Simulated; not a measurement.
# Mn2Se2, PBE: a self-consistent calculation at fixed positions

Program: an electronic-structure code (development build), plane waves with its own PAW datasets. The cell is a known structure type with other elements put in, at an estimated volume. It was generated, and needn't be a real material.

## Input

Lengths are in Å, energies in eV and positions fractional. Keys for the starting density, mixing and convergence are left out.

```yaml
crystal:
  lattice:
    - [1.774224, 3.073045, 0.0]
    - [-1.774224, 3.073045, 0.0]
    - [0.0, 0.0, 5.924323]
  atoms:
    - { symbol: Mn, position: [0.0, 0.0, 0.0], spin: 4.44, spin_axis: [-0.50435, -0.78587, 0.35784] }
    - { symbol: Mn, position: [0.0, 0.0, 0.5], spin: 4.44, spin_axis: [-0.28725, -0.76929, -0.57069] }
    - { symbol: Se, position: [0.33333, 0.33334, 0.25] }
    - { symbol: Se, position: [0.66666, 0.66667, 0.75] }
kpoints:
  mp_grid: { grid: [6, 6, 3], shift: [0.0, 0.0, 0.0] }
magnetization:
  noncollinear: true
  spin_orbit: false
scf:
  occupations: { method: fermi_dirac }
hamiltonian:
  pseudopotentials: { kind: paw }
  xc: pbe
basis:
  ecutwfc: 420
```

## Result

The moments were held by a constraint that the input above leaves out: spin_locking {"lock_directions": true}.

- Free energy: -18736.8438 eV per cell, -4684.2109 eV per atom (its zero depends on the PAW datasets)
- Energy extrapolated to zero smearing: -18736.7871 eV per cell
- Valence electrons: 62
- k-points at the start of the run: 14
- Spin: spinor wavefunctions
- Total spin moment of the cell: about (-2.7, -5.3, -0.7) μB

Electrons near each atom are the smooth valence density's integral over a sphere (radii in Å: Mn 1.40, Se 1.40). The spheres may overlap, only waves up to 11 Å⁻¹ are summed, and the values aren't ionic charges. The spin moments are the program's own, under a smooth weight round each atom that overlaps its neighbours', so an atom can show some of a neighbour's spin and they needn't add up to the total.

| Atom | Electrons | Spin moment (x, y, z), μB |
|---|---|---|
| Mn 1 | 14.51 | -1.54, -2.41, 1.09 |
| Mn 2 | 14.51 | -0.88, -2.36, -1.74 |
| Se 3 | 15.31 | -0.04, -0.08, -0.01 |
| Se 4 | 15.31 | -0.04, -0.08, -0.01 |

Long-wave Fourier components of the smooth valence density, as its integral over the cell times exp(-iG·r), in electrons:

| h k l | d, Å | Re | Im |
|---|---|---|---|
| 0 1 0 | 3.073 | 10.0 | 0.00 |
| 1 0 0 | 3.073 | 10.0 | 0.00 |
| 1 1 0 | 3.073 | 10.0 | 0.00 |
| 0 0 2 | 2.962 | -1.02 | 0.00 |
| 0 1 1 | 2.728 | -17.6 | 0.00 |
| 0 1 -1 | 2.728 | 17.6 | 0.00 |
| 1 0 1 | 2.728 | -17.6 | 0.00 |
| 1 0 -1 | 2.728 | 17.6 | 0.00 |
| 1 1 1 | 2.728 | 17.6 | 0.00 |
| 1 1 -1 | 2.728 | -17.6 | 0.00 |
| 0 1 2 | 2.133 | 24.3 | 0.00 |
| 0 1 -2 | 2.133 | 24.3 | 0.00 |
| 1 0 2 | 2.133 | 24.3 | 0.00 |
| 1 0 -2 | 2.133 | 24.3 | 0.00 |
